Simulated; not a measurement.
# C4Nd2, r2SCAN: a self-consistent calculation at fixed positions

Program: an electronic-structure code (development build), plane waves with its own PAW datasets. The cell matches entry 1528323 of the Crystallography Open Database, at 0.993 times its volume per atom.

## Input

Lengths are in Å, energies in eV and positions fractional. Keys for the starting density, mixing and convergence are left out.

```yaml
crystal:
  lattice:
    - [0.0, 0.0, 6.37498621]
    - [-3.81102462, 3.81102462, 0.0]
    - [1.90551231, 1.90551231, -3.1874931]
  atoms:
    - { symbol: C, position: [0.399, 0.0, 0.0] }
    - { symbol: C, position: [0.899, 0.5, 0.0] }
    - { symbol: C, position: [0.101, 0.5, 0.0] }
    - { symbol: C, position: [0.601, 0.0, 0.0] }
    - { symbol: Nd, position: [0.0, 0.0, 0.0] }
    - { symbol: Nd, position: [0.5, 0.5, 0.0] }
kpoints:
  mp_grid: { grid: [5, 4, 7], shift: [0.0, 0.5, 0.5] }
magnetization:
  spin_polarized: true
scf:
  occupations: { method: fermi_dirac }
hamiltonian:
  pseudopotentials: { kind: paw }
  xc: r2scan
basis:
  ecutwfc: 500
```

## Result

- Free energy: -15699.2306 eV per cell, -2616.5384 eV per atom (its zero depends on the PAW datasets)
- Energy extrapolated to zero smearing: -15699.1827 eV per cell
- Valence electrons: 44
- k-points at the start of the run: 36
- Spin: collinear
- Total spin moment of the cell: about 6.6 μB

Electrons near each atom are the smooth valence density's integral over a sphere (radii in Å: C 1.06, Nd 1.40). The spheres may overlap, only waves up to 11 Å⁻¹ are summed, and the values aren't ionic charges. The spin moments are the program's own, from other spheres that don't overlap.

| Atom | Electrons | Spin moment, μB |
|---|---|---|
| C 1 | 4.25 | -0.01 |
| C 2 | 4.25 | -0.01 |
| C 3 | 4.25 | -0.01 |
| C 4 | 4.25 | -0.01 |
| Nd 5 | 11.52 | 3.07 |
| Nd 6 | 11.52 | 3.07 |

Long-wave Fourier components of the smooth valence density, as its integral over the cell times exp(-iG·r), in electrons:

| h k l | d, Å | Re | Im |
|---|---|---|---|
| 1 1 -1 | 3.271 | 6.19 | 0.00 |
| 1 -1 -1 | 3.271 | 6.19 | 0.00 |
| 1 1 0 | 3.271 | 6.19 | 0.00 |
| 1 -1 0 | 3.271 | 6.19 | 0.00 |
| 2 0 -1 | 3.188 | 16.6 | 0.00 |
| 0 0 1 | 2.695 | 20.0 | 0.00 |
| 0 2 0 | 2.695 | 20.0 | 0.00 |
| 2 0 0 | 2.058 | 8.33 | 0.00 |
| 2 0 -2 | 2.058 | 8.33 | 0.00 |
| 2 2 -1 | 2.058 | 8.33 | 0.00 |
| 2 -2 -1 | 2.058 | 8.33 | 0.00 |
| 0 2 1 | 1.905 | 9.95 | 0.00 |
| 0 2 -1 | 1.905 | 9.95 | 0.00 |
| 3 1 -2 | 1.856 | 6.30 | 0.00 |

This state isn't known to be the ground state. An open f shell has many self-consistent states, and a run often ends in a higher one.
